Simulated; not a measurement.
# Co4O4PbNiF6, a composed functional: a self-consistent calculation at fixed positions

Program: an electronic-structure code (development build), plane waves with its own PAW datasets. The cell is a stack of two films. It was generated, and needn't be a real material.

## Input

Lengths are in Å, energies in eV and positions fractional. Keys for the starting density, mixing and convergence are left out.

```yaml
crystal:
  lattice:
    - [5.016014, 0.077891, -0.052445]
    - [2.001797, -4.725786, -0.046868]
    - [-0.085133, 0.04357, 8.343181]
  atoms:
    - { symbol: Co, position: [0.733973, 0.683197, 0.283235], spin: 3.0 }
    - { symbol: Co, position: [0.245968, 0.686871, 0.106646], spin: 3.0 }
    - { symbol: Co, position: [0.288592, 0.177356, 0.301623], spin: 3.0 }
    - { symbol: Co, position: [0.737045, 0.187706, 0.085899], spin: 3.0 }
    - { symbol: O, position: [0.99228, 0.392566, 0.025143], spin: 0.0 }
    - { symbol: O, position: [0.019057, 0.963517, 0.236747], spin: 0.0 }
    - { symbol: O, position: [0.534789, 0.977585, 0.133585], spin: 0.0 }
    - { symbol: O, position: [0.462623, 0.392769, 0.338295], spin: 0.0 }
    - { symbol: Pb, position: [0.135156, 0.602375, 0.627475], spin: 0.0 }
    - { symbol: Ni, position: [0.494146, 0.922856, 0.896171], spin: 2.0 }
    - { symbol: F, position: [0.169939, 0.207634, 0.780881], spin: 0.0 }
    - { symbol: F, position: [0.763949, 0.941467, 0.767103], spin: 0.0 }
    - { symbol: F, position: [0.467947, 0.639278, 0.771143], spin: 0.0 }
    - { symbol: F, position: [0.131886, 0.946525, 0.460398], spin: 0.0 }
    - { symbol: F, position: [0.483316, 0.264738, 0.4955], spin: 0.0 }
    - { symbol: F, position: [0.801932, 0.547029, 0.467475], spin: 0.0 }
kpoints:
  mp_grid: { grid: [4, 4, 2], shift: [0.0, 0.5, 0.0] }
magnetization:
  spin_polarized: true
scf:
  occupations: { method: fermi_dirac }
hamiltonian:
  pseudopotentials: { kind: paw }
  xc:
    exchange: { pbe: { weight: 1.0, kappa: 0.874, mu: 0.1672 } }
    correlation: pbe
basis:
  ecutwfc: 420
```

## Result

- Free energy: -45119.1117 eV per cell, -2819.9445 eV per atom (its zero depends on the PAW datasets)
- Energy extrapolated to zero smearing: -45118.8919 eV per cell
- Valence electrons: 166
- k-points at the start of the run: 16
- Spin: collinear
- Total spin moment of the cell: about 11.6 μB

Electrons near each atom are the smooth valence density's integral over a sphere (radii in Å: Co 1.39, O 0.95, Pb 1.40, Ni 1.38, F 0.96). The spheres may overlap, only waves up to 11 Å⁻¹ are summed, and the values aren't ionic charges. The spin moments are the program's own, from other spheres that don't overlap.

| Atom | Electrons | Spin moment, μB |
|---|---|---|
| Co 1 | 17.12 | 2.03 |
| Co 2 | 16.44 | 1.95 |
| Co 3 | 17.50 | 1.92 |
| Co 4 | 16.99 | 1.51 |
| O 5 | 5.37 | 0.55 |
| O 6 | 5.62 | 0.22 |
| O 7 | 5.75 | 0.23 |
| O 8 | 5.75 | 0.13 |
| Pb 9 | 12.05 | 0.01 |
| Ni 10 | 18.17 | 1.36 |
| F 11 | 6.65 | 0.14 |
| F 12 | 6.73 | 0.09 |
| F 13 | 6.75 | 0.06 |
| F 14 | 6.67 | 0.05 |
| F 15 | 6.78 | -0.01 |
| F 16 | 6.81 | 0.12 |

Long-wave Fourier components of the smooth valence density, as its integral over the cell times exp(-iG·r), in electrons:

| h k l | d, Å | Re | Im |
|---|---|---|---|
| 0 0 1 | 8.341 | 12.9 | -28.8 |
| 0 1 0 | 4.756 | 11.1 | 7.76 |
| 1 0 0 | 4.649 | -16.7 | -8.23 |
| 1 1 0 | 4.207 | -14.7 | 1.67 |
| 0 0 2 | 4.171 | -14.3 | 0.79 |
| 0 1 -1 | 4.151 | 26.7 | 1.53 |
| 0 1 1 | 4.112 | 10.3 | 4.43 |
| 1 0 -1 | 4.087 | -15.5 | 8.72 |
| 1 0 1 | 4.035 | -6.71 | 5.92 |
| 1 1 -1 | 3.792 | 7.71 | -1.00 |
| 1 1 1 | 3.721 | 6.53 | -6.98 |
| 0 1 -2 | 3.153 | -8.79 | -22.4 |
| 1 0 -2 | 3.128 | 5.12 | 23.1 |
| 0 1 2 | 3.119 | -2.06 | 4.92 |

This state isn't known to be the ground state.
